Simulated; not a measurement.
# Sn4La4Ni4, r2SCAN: a self-consistent calculation at fixed positions

Program: an electronic-structure code (development build), plane waves with its own PAW datasets. The cell is a known structure type with other elements put in, then strained and with its atoms displaced. It was generated, and needn't be a real material.

## Input

Lengths are in Å, energies in eV and positions fractional. Keys for the starting density, mixing and convergence are left out.

```yaml
crystal:
  lattice:
    - [7.567865, 0.011582, -0.013739]
    - [0.007139, 4.670934, -0.009194]
    - [-0.014489, -0.015731, 8.001856]
  atoms:
    - { symbol: Sn, position: [0.299888, 0.249867, 0.415235] }
    - { symbol: Sn, position: [0.209205, 0.752136, 0.91765] }
    - { symbol: Sn, position: [0.804251, 0.243476, 0.100979] }
    - { symbol: Sn, position: [0.69777, 0.74959, 0.591624] }
    - { symbol: La, position: [0.996664, 0.24498, 0.68973] }
    - { symbol: La, position: [0.499864, 0.754686, 0.195106] }
    - { symbol: La, position: [0.512446, 0.231815, 0.812045] }
    - { symbol: La, position: [0.992286, 0.741019, 0.300971] }
    - { symbol: Ni, position: [0.207776, 0.241844, 0.093654] }
    - { symbol: Ni, position: [0.293669, 0.742388, 0.586171] }
    - { symbol: Ni, position: [0.705607, 0.246911, 0.403654] }
    - { symbol: Ni, position: [0.799876, 0.754442, 0.905024] }
kpoints:
  mp_grid: { grid: [3, 4, 3], shift: [0.5, 0.5, 0.0] }
magnetization:
  spin_polarized: false
scf:
  occupations: { method: fermi_dirac }
  lower_state_search: "off"
hamiltonian:
  pseudopotentials: { kind: paw }
  xc: r2scan
basis:
  ecutwfc: 500
```

## Result

- Free energy: -72601.3785 eV per cell, -6050.1149 eV per atom (its zero depends on the PAW datasets)
- Energy extrapolated to zero smearing: -72601.2299 eV per cell
- Valence electrons: 172
- k-points at the start of the run: 18
- Spin: not polarised

Electrons near each atom are the smooth valence density's integral over a sphere (radii in Å: Sn 1.40, La 1.40, Ni 1.38). The spheres may overlap, only waves up to 11 Å⁻¹ are summed, and the values aren't ionic charges.

| Atom | Electrons |
|---|---|
| Sn 1 | 12.42 |
| Sn 2 | 12.41 |
| Sn 3 | 12.45 |
| Sn 4 | 12.43 |
| La 5 | 8.18 |
| La 6 | 8.20 |
| La 7 | 8.19 |
| La 8 | 8.21 |
| Ni 9 | 17.46 |
| Ni 10 | 17.44 |
| Ni 11 | 17.51 |
| Ni 12 | 17.45 |

Long-wave Fourier components of the smooth valence density, as its integral over the cell times exp(-iG·r), in electrons:

| h k l | d, Å | Re | Im |
|---|---|---|---|
| 0 0 1 | 8.002 | -0.36 | -1.94 |
| 1 0 0 | 7.568 | -0.11 | 0.71 |
| 1 0 -1 | 5.508 | 16.8 | 0.04 |
| 1 0 1 | 5.488 | 16.1 | -0.65 |
| 0 1 0 | 4.671 | 2.22 | 0.07 |
| 0 1 -1 | 4.041 | 35.5 | 0.36 |
| 0 1 1 | 4.027 | -31.0 | 0.41 |
| 0 0 2 | 4.001 | 23.4 | -0.59 |
| 1 1 0 | 3.980 | 0.17 | 0.67 |
| 1 -1 0 | 3.969 | -0.91 | 1.15 |
| 2 0 0 | 3.784 | -60.5 | 2.16 |
| 1 1 -1 | 3.571 | -16.0 | 0.87 |
| 1 -1 1 | 3.558 | 16.4 | -0.36 |
| 1 1 1 | 3.556 | -17.5 | -1.20 |

This state isn't known to be the ground state.
